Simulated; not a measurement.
# CuP, PBE +U: a self-consistent calculation at fixed positions

Program: an electronic-structure code (development build), plane waves with its own PAW datasets. The cell is a known structure type with other elements put in, at an estimated volume. It was generated, and needn't be a real material.

## Input

Lengths are in Å, energies in eV and positions fractional. Keys for the starting density, mixing and convergence are left out.

```yaml
crystal:
  lattice:
    - [0.0, 2.62750336, 2.62750336]
    - [2.62750336, 0.0, 2.62750336]
    - [2.62750336, 2.62750336, 0.0]
  atoms:
    - { symbol: Cu, position: [0.0, 0.0, 0.0], spin: 2.0 }
    - { symbol: P, position: [0.25, 0.25, 0.25] }
kpoints:
  mp_grid: { grid: [6, 6, 6], shift: [0.0, 0.0, 0.0] }
magnetization:
  spin_polarized: true
scf:
  occupations: { method: fermi_dirac }
hamiltonian:
  pseudopotentials: { kind: paw }
  xc: pbe
  hubbard:
    projectors: all-electron-ortho-atomic
    sites: [{ species: Cu, l: d, u_eff: 5.03 }]
basis:
  ecutwfc: 420
```

## Result

- Free energy: -7379.4750 eV per cell, -3689.7375 eV per atom (its zero depends on the PAW datasets)
- Energy extrapolated to zero smearing: -7379.4536 eV per cell
- Valence electrons: 24
- k-points at the start of the run: 16
- Spin: collinear, with every site's spin moment under 0.01 μB

Electrons near each atom are the smooth valence density's integral over a sphere (radii in Å: Cu 1.40, P 1.39). The spheres may overlap, only waves up to 11 Å⁻¹ are summed, and the values aren't ionic charges.

| Atom | Electrons |
|---|---|
| Cu 1 | 19.02 |
| P 2 | 4.43 |

Eigenvalues of the Hubbard occupation matrices (spin up; spin down):

- Cu 1 3d: 0.96 0.96 0.96 0.99 0.99; 0.96 0.96 0.96 0.99 0.99

Long-wave Fourier components of the smooth valence density, as its integral over the cell times exp(-iG·r), in electrons:

| h k l | d, Å | Re | Im |
|---|---|---|---|
| 0 0 1 | 3.034 | 14.6 | -1.73 |
| 0 1 0 | 3.034 | 14.6 | -1.73 |
| 1 0 0 | 3.034 | 14.6 | -1.73 |
| 1 1 1 | 3.034 | 14.6 | 1.73 |
| 0 1 1 | 2.627 | 12.4 | 0.00 |
| 1 0 1 | 2.627 | 12.4 | 0.00 |
| 1 1 0 | 2.627 | 12.4 | 0.00 |
| 1 2 1 | 1.858 | 10.8 | 0.00 |
| 2 1 1 | 1.858 | 10.8 | 0.00 |
| 0 1 -1 | 1.858 | 10.8 | 0.00 |
| 1 0 -1 | 1.858 | 10.8 | 0.00 |
| 1 1 2 | 1.858 | 10.8 | 0.00 |
| 1 -1 0 | 1.858 | 10.8 | 0.00 |
| 0 1 2 | 1.584 | 9.11 | -0.14 |

This state isn't known to be the ground state.
